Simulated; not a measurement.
# NaCrSe2, a composed functional: a self-consistent calculation at fixed positions

Program: an electronic-structure code (development build), plane waves with its own PAW datasets. The cell matches entry 9012110 of the Crystallography Open Database, at 1.007 times its volume per atom.

## Input

Lengths are in Å, energies in eV and positions fractional. Keys for the starting density, mixing and convergence are left out.

```yaml
crystal:
  lattice:
    - [1.870396, 3.239614, 0.0]
    - [-1.870396, 3.239614, 0.0]
    - [0.0, -2.159743, 6.761018]
  atoms:
    - { symbol: Na, position: [0.5, 0.5, 0.5] }
    - { symbol: Cr, position: [0.0, 0.0, 0.0], spin: 3.0 }
    - { symbol: Se, position: [0.2655, 0.2655, 0.7965] }
    - { symbol: Se, position: [0.7345, 0.7345, 0.2035] }
kpoints:
  mp_grid: { grid: [6, 6, 3], shift: [0, 0, 0] }
magnetization:
  spin_polarized: true
scf:
  occupations: { method: fermi_dirac }
hamiltonian:
  pseudopotentials: { kind: paw }
  xc:
    exchange: pbe
    correlation: pbe
    exx: { coeff: 0.423, omega: 0.33 }
basis:
  ecutwfc: 420
```

## Result

- Free energy: -15810.7389 eV per cell, -3952.6847 eV per atom (its zero depends on the PAW datasets)
- Energy extrapolated to zero smearing: -15810.7389 eV per cell
- Valence electrons: 55
- k-points at the start of the run: 34
- Spin: collinear
- Total spin moment of the cell: about 3.0 μB

Electrons near each atom are the smooth valence density's integral over a sphere (radii in Å: Na 1.40, Cr 1.40, Se 1.40). The spheres may overlap, only waves up to 11 Å⁻¹ are summed, and the values aren't ionic charges. The spin moments are the program's own, from other spheres that don't overlap.

| Atom | Electrons | Spin moment, μB |
|---|---|---|
| Na 1 | 8.28 | -0.01 |
| Cr 2 | 13.16 | 3.11 |
| Se 3 | 15.17 | -0.13 |
| Se 4 | 15.17 | -0.13 |

Long-wave Fourier components of the smooth valence density, as its integral over the cell times exp(-iG·r), in electrons:

| h k l | d, Å | Re | Im |
|---|---|---|---|
| 0 0 1 | 6.761 | 12.9 | 0.00 |
| 0 0 2 | 3.381 | -2.71 | 0.00 |
| 1 0 0 | 3.199 | 0.65 | 0.00 |
| 1 1 -1 | 3.199 | 0.65 | 0.00 |
| 0 1 0 | 3.199 | 0.65 | 0.00 |
| 1 0 -1 | 3.086 | -5.68 | 0.00 |
| 0 1 -1 | 3.086 | -5.68 | 0.00 |
| 1 1 0 | 3.086 | -5.68 | 0.00 |
| 0 1 1 | 2.730 | 34.0 | 0.00 |
| 1 0 1 | 2.730 | 34.0 | 0.00 |
| 1 1 -2 | 2.730 | 34.0 | 0.00 |
| 1 0 -2 | 2.531 | -6.96 | 0.00 |
| 0 1 -2 | 2.531 | -6.96 | 0.00 |
| 1 1 1 | 2.531 | -6.96 | 0.00 |

This state isn't known to be the ground state.
